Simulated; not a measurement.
# Cu2ZnSnS4, a composed functional: a self-consistent calculation at fixed positions

Program: an electronic-structure code (development build), plane waves with its own PAW datasets. The cell is strained, with displaced atoms. It was generated, and needn't be a real material.

## Input

Lengths are in Å, energies in eV and positions fractional. Keys for the starting density, mixing and convergence are left out.

```yaml
crystal:
  lattice:
    - [-0.175757, 5.436967, 0.090285]
    - [5.799124, -0.175757, 0.04267]
    - [2.769088, 2.540476, -5.504706]
  atoms:
    - { symbol: Cu, position: [0.000731, 0.978092, 0.029222] }
    - { symbol: Cu, position: [0.738875, 0.245638, 0.511235] }
    - { symbol: Zn, position: [0.246055, 0.731888, 0.502209] }
    - { symbol: Sn, position: [0.508091, 0.509311, 0.991011] }
    - { symbol: S, position: [0.384983, 0.886722, 0.743857] }
    - { symbol: S, position: [0.112965, 0.119001, 0.24273] }
    - { symbol: S, position: [0.90221, 0.362206, 0.743647] }
    - { symbol: S, position: [0.654653, 0.628112, 0.259775] }
kpoints:
  mp_grid: { grid: [2, 2, 2], shift: [0, 0, 0] }
magnetization:
  spin_polarized: false
scf:
  occupations: { method: fermi_dirac, width: 0.0514 }
hamiltonian:
  pseudopotentials: { kind: paw }
  xc: { exchange: pbe, correlation: pbe, exx: { coeff: 0.101 } }
basis:
  ecutwfc: 420
```

## Result

The hybrid ran on the mesh above. Its free energy and density were then corrected to a 4×4×3 mesh, by adding the change that a PBE run showed between the two meshes.

- Free energy: -26206.9006 eV per cell, -3275.8626 eV per atom (its zero depends on the PAW datasets)
- Valence electrons: 88
- k-points at the start of the run: 8
- Spin: not polarised

Electrons near each atom are the smooth valence density's integral over a sphere (radii in Å: Cu 1.40, Zn 1.40, Sn 1.40, S 1.32). The spheres may overlap, only waves up to 11 Å⁻¹ are summed, and the values aren't ionic charges.

| Atom | Electrons |
|---|---|
| Cu 1 | 18.72 |
| Cu 2 | 18.55 |
| Zn 3 | 11.19 |
| Sn 4 | 12.17 |
| S 5 | 5.38 |
| S 6 | 5.40 |
| S 7 | 5.34 |
| S 8 | 5.39 |

Long-wave Fourier components of the smooth valence density, as its integral over the cell times exp(-iG·r), in electrons:

| h k l | d, Å | Re | Im |
|---|---|---|---|
| 0 0 1 | 5.568 | 0.22 | -1.16 |
| 0 1 0 | 5.172 | 5.88 | -4.23 |
| 0 1 1 | 5.103 | 8.81 | 6.08 |
| 1 0 0 | 4.944 | 6.35 | 7.65 |
| 1 0 1 | 4.815 | 7.12 | -10.9 |
| 1 -1 0 | 4.090 | 0.20 | -1.64 |
| 1 1 1 | 3.841 | 0.33 | -3.08 |
| 1 -1 -1 | 3.318 | 49.2 | 13.5 |
| 1 -1 1 | 3.275 | 45.9 | -17.6 |
| 1 1 0 | 3.214 | 46.0 | -7.89 |
| 0 1 -1 | 3.149 | 5.32 | 11.6 |
| 1 0 -1 | 3.113 | 7.59 | -2.48 |
| 1 1 2 | 3.111 | 46.6 | 7.77 |
| 0 1 2 | 3.102 | 2.92 | -10.3 |

This state isn't known to be the ground state.
